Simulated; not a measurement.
# O8Mn2W2, r2SCAN: a self-consistent calculation at fixed positions

Program: an electronic-structure code (development build), plane waves with its own PAW datasets. The cell is strained, with displaced atoms. It was generated, and needn't be a real material.

## Input

Lengths are in Å, energies in eV and positions fractional. Keys for the starting density, mixing and convergence are left out.

```yaml
crystal:
  lattice:
    - [4.805733, -0.028106, 0.021273]
    - [-0.033587, 6.018685, 0.046708]
    - [0.098037, 0.039852, 5.119335]
  atoms:
    - { symbol: O, position: [0.252599, 0.407415, 0.137941] }
    - { symbol: O, position: [0.739779, 0.390552, 0.363092] }
    - { symbol: O, position: [0.714687, 0.609586, 0.858703] }
    - { symbol: O, position: [0.251311, 0.630307, 0.609969] }
    - { symbol: O, position: [0.189929, 0.110775, 0.571841] }
    - { symbol: O, position: [0.773172, 0.09041, 0.922677] }
    - { symbol: O, position: [0.809783, 0.917699, 0.417577] }
    - { symbol: O, position: [0.216679, 0.934286, 0.044493] }
    - { symbol: Mn, position: [0.477094, 0.685482, 0.273654] }
    - { symbol: Mn, position: [0.506624, 0.345319, 0.707523] }
    - { symbol: W, position: [0.981671, 0.155854, 0.237972] }
    - { symbol: W, position: [0.994288, 0.82179, 0.726038] }
kpoints:
  mp_grid: { grid: [4, 3, 4], shift: [0.0, 0.0, 0.5] }
magnetization:
  spin_polarized: false
scf:
  occupations: { method: fermi_dirac }
  lower_state_search: "off"
hamiltonian:
  pseudopotentials: { kind: paw }
  xc: r2scan
basis:
  ecutwfc: 500
```

## Result

- Free energy: -33147.7205 eV per cell, -2762.3100 eV per atom (its zero depends on the PAW datasets)
- Energy extrapolated to zero smearing: -33147.5113 eV per cell
- Valence electrons: 106
- k-points at the start of the run: 24
- Spin: not polarised

Electrons near each atom are the smooth valence density's integral over a sphere (radii in Å: O 0.95, Mn 1.40, W 1.40). The spheres may overlap, only waves up to 11 Å⁻¹ are summed, and the values aren't ionic charges.

| Atom | Electrons |
|---|---|
| O 1 | 5.59 |
| O 2 | 5.67 |
| O 3 | 5.65 |
| O 4 | 5.78 |
| O 5 | 5.73 |
| O 6 | 5.71 |
| O 7 | 5.89 |
| O 8 | 5.71 |
| Mn 9 | 14.10 |
| Mn 10 | 14.12 |
| W 11 | 13.01 |
| W 12 | 13.02 |

Long-wave Fourier components of the smooth valence density, as the integral over the cell of the density times exp(-iG·r), in electrons:

| h k l | d, Å | Re | Im |
|---|---|---|---|
| 0 1 0 | 6.018 | 0.32 | 1.35 |
| 0 0 1 | 5.118 | -6.34 | -0.30 |
| 1 0 0 | 4.804 | -0.41 | 0.13 |
| 0 1 1 | 3.929 | 2.70 | -2.68 |
| 0 1 -1 | 3.869 | 3.51 | 0.61 |
| 1 -1 0 | 3.776 | 22.6 | 2.24 |
| 1 1 0 | 3.733 | 28.0 | 0.10 |
| 1 0 1 | 3.545 | 0.47 | -0.04 |
| 1 0 -1 | 3.462 | 3.28 | 0.83 |
| 1 1 1 | 3.057 | -28.6 | -3.85 |
| 1 -1 1 | 3.051 | 27.4 | 4.64 |
| 1 -1 -1 | 3.026 | -33.5 | -0.95 |
| 0 2 0 | 3.009 | -6.67 | -0.56 |
| 1 1 -1 | 2.977 | 22.1 | -2.22 |

This state isn't known to be the ground state. Spin polarisation was switched off, and a magnetic state may lie much lower.
